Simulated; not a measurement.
# PMn, PBE +U: a self-consistent calculation at fixed positions

Program: an electronic-structure code (development build), plane waves with its own PAW datasets. The system is an isolated atom, molecule or cluster in a periodic box.

## Input

Lengths are in Å, energies in eV and positions fractional. Keys for the starting density, mixing and convergence are left out.

```yaml
crystal:
  lattice:
    - [9.377695, 0.0, 0.0]
    - [0.0, 13.330134, 0.0]
    - [0.0, 0.0, 11.727411]
  atoms:
    - { symbol: P, position: [0.136754, 0.304113, 0.029495] }
    - { symbol: Mn, position: [0.239427, 0.105929, 0.173332] }
kpoints:
  mp_grid: { grid: [1, 1, 1], shift: [0.0, 0.0, 0.0] }
magnetization:
  spin_polarized: false
scf:
  occupations: { method: fermi_dirac }
  lower_state_search: "off"
hamiltonian:
  pseudopotentials: { kind: paw }
  xc: pbe
  hubbard:
    projectors: all-electron-ortho-atomic
    sites: [{ species: Mn, l: d, u_eff: 1.56 }]
basis:
  ecutwfc: 420
```

## Result

- Free energy: -4642.5429 eV per cell, -2321.2714 eV per atom (its zero depends on the PAW datasets)
- Energy extrapolated to zero smearing: -4642.3958 eV per cell
- Valence electrons: 20
- k-points at the start of the run: 1
- Spin: not polarised

Electrons near each atom are the smooth valence density's integral over a sphere (radii in Å: P 1.39, Mn 1.40). The spheres may overlap, only waves up to 11 Å⁻¹ are summed, and the values aren't ionic charges.

| Atom | Electrons |
|---|---|
| P 1 | 3.75 |
| Mn 2 | 13.69 |

Eigenvalues of the Hubbard occupation matrices (for one spin):

- Mn 2 3d: 0.00 0.02 0.95 0.95 0.99

Long-wave Fourier components of the smooth valence density, as its integral over the cell times exp(-iG·r), in electrons:

| h k l | d, Å | Re | Im |
|---|---|---|---|
| 0 1 0 | 13.330 | 9.70 | -13.6 |
| 0 0 1 | 11.727 | 11.4 | -13.6 |
| 1 0 0 | 9.378 | 3.98 | -17.6 |
| 0 1 1 | 8.805 | -4.85 | -17.7 |
| 0 1 -1 | 8.805 | 12.2 | 1.16 |
| 1 1 0 | 7.670 | -11.9 | -13.0 |
| 1 -1 0 | 7.670 | 11.5 | -6.46 |
| 1 0 1 | 7.324 | -9.57 | -10.9 |
| 1 0 -1 | 7.324 | 15.9 | -8.22 |
| 0 2 0 | 6.665 | -0.11 | -10.6 |
| 1 1 1 | 6.419 | -17.3 | 0.82 |
| 1 1 -1 | 6.419 | 2.89 | -14.1 |
| 1 -1 1 | 6.419 | -1.92 | -9.60 |
| 1 -1 -1 | 6.419 | 14.4 | 7.17 |

A later search on this cell and these settings reached a state 1.8 meV per atom lower, so the state above isn't the ground state.
